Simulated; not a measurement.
# BiSe, PBE with spin-orbit coupling: a self-consistent calculation at fixed positions

Program: an electronic-structure code (development build), plane waves with its own PAW datasets. The cell matches entry 9008603 of the Crystallography Open Database, at 1.005 times its volume per atom.

## Input

Lengths are in Å, energies in eV and positions fractional. Keys for the starting density, mixing and convergence are left out.

```yaml
crystal:
  lattice:
    - [0.0, 2.99997387, 2.99997387]
    - [2.99997387, 0.0, 2.99997387]
    - [2.99997387, 2.99997387, 0.0]
  atoms:
    - { symbol: Bi, position: [0.0, 0.0, 0.0] }
    - { symbol: Se, position: [0.5, 0.5, 0.5] }
kpoints:
  mp_grid: { grid: [5, 5, 5], shift: [0.0, 0.0, 0.0] }
magnetization:
  noncollinear: true
  spin_orbit: true
scf:
  occupations: { method: gaussian, width: 0.0146 }
hamiltonian:
  pseudopotentials: { kind: paw_fr }
  xc: pbe
basis:
  ecutwfc: 420
```

## Result

- Free energy: -17907.8659 eV per cell, -8953.9330 eV per atom (its zero depends on the PAW datasets)
- Energy extrapolated to zero smearing: -17907.8656 eV per cell
- Valence electrons: 31
- k-points at the start of the run: 10
- Spin: spinor wavefunctions, with every site's spin moment under 0.01 μB

Electrons near each atom are the smooth valence density's integral over a sphere (radii in Å: Bi 1.40, Se 1.40). The spheres may overlap, only waves up to 11 Å⁻¹ are summed, and the values aren't ionic charges.

| Atom | Electrons |
|---|---|
| Bi 1 | 12.76 |
| Se 2 | 14.99 |

Long-wave Fourier components of the smooth valence density, as its integral over the cell times exp(-iG·r), in electrons:

| h k l | d, Å | Re | Im |
|---|---|---|---|
| 0 0 1 | 3.464 | -2.79 | 0.00 |
| 0 1 0 | 3.464 | -2.79 | 0.00 |
| 1 0 0 | 3.464 | -2.79 | 0.00 |
| 1 1 1 | 3.464 | -2.79 | 0.00 |
| 0 1 1 | 3.000 | 18.8 | 0.00 |
| 1 0 1 | 3.000 | 18.8 | 0.00 |
| 1 1 0 | 3.000 | 18.8 | 0.00 |
| 1 2 1 | 2.121 | 13.1 | 0.00 |
| 2 1 1 | 2.121 | 13.1 | 0.00 |
| 0 1 -1 | 2.121 | 13.1 | 0.00 |
| 1 0 -1 | 2.121 | 13.1 | 0.00 |
| 1 1 2 | 2.121 | 13.1 | 0.00 |
| 1 -1 0 | 2.121 | 13.1 | 0.00 |
| 0 1 2 | 1.809 | -3.39 | 0.00 |

This state isn't known to be the ground state.
